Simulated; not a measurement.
# ClTe2, r2SCAN: a self-consistent calculation at fixed positions

Program: an electronic-structure code (development build), plane waves with its own PAW datasets. The cell is a known structure type with other elements put in, at an estimated volume. It was generated, and needn't be a real material.

## Input

Lengths are in Å, energies in eV and positions fractional. Keys for the starting density, mixing and convergence are left out.

```yaml
crystal:
  lattice:
    - [4.512582, 0.0, 0.0]
    - [-2.256291, 3.908012, 0.0]
    - [0.0, 0.0, 7.074633]
  atoms:
    - { symbol: Cl, position: [0.0, 0.0, 0.0] }
    - { symbol: Te, position: [0.33333, 0.66667, 0.265] }
    - { symbol: Te, position: [0.66667, 0.33333, 0.735] }
kpoints:
  mp_grid: { grid: [5, 5, 3], shift: [0.0, 0.0, 0.5] }
magnetization:
  spin_polarized: false
scf:
  occupations: { method: fermi_dirac, width: 0.0103 }
  lower_state_search: "off"
hamiltonian:
  pseudopotentials: { kind: paw }
  xc: r2scan
basis:
  ecutwfc: 500
```

## Result

- Free energy: -15070.1974 eV per cell, -5023.3991 eV per atom (its zero depends on the PAW datasets)
- Energy extrapolated to zero smearing: -15070.1968 eV per cell
- Valence electrons: 39
- k-points at the start of the run: 12
- Spin: not polarised

Electrons near each atom are the smooth valence density's integral over a sphere (radii in Å: Cl 1.28, Te 1.40). The spheres may overlap, only waves up to 11 Å⁻¹ are summed, and the values aren't ionic charges.

| Atom | Electrons |
|---|---|
| Cl 1 | 5.98 |
| Te 2 | 13.73 |
| Te 3 | 13.73 |

Long-wave Fourier components of the smooth valence density, as the integral over the cell of the density times exp(-iG·r), in electrons:

| h k l | d, Å | Re | Im |
|---|---|---|---|
| 0 0 1 | 7.075 | 3.44 | 0.00 |
| 0 1 0 | 3.908 | -6.63 | 0.00 |
| 1 0 0 | 3.908 | -6.63 | 0.00 |
| 1 -1 0 | 3.908 | -6.63 | 0.00 |
| 0 0 2 | 3.537 | -16.6 | 0.00 |
| 0 1 1 | 3.421 | 22.8 | 0.00 |
| 0 1 -1 | 3.421 | -12.7 | 0.00 |
| 1 0 1 | 3.421 | -12.7 | 0.00 |
| 1 0 -1 | 3.421 | 22.8 | 0.00 |
| 1 -1 1 | 3.421 | 22.8 | 0.00 |
| 1 -1 -1 | 3.421 | -12.7 | 0.00 |
| 0 1 2 | 2.623 | 8.16 | 0.00 |
| 0 1 -2 | 2.623 | 13.5 | 0.00 |
| 1 0 2 | 2.623 | 13.5 | 0.00 |

This state isn't known to be the ground state.
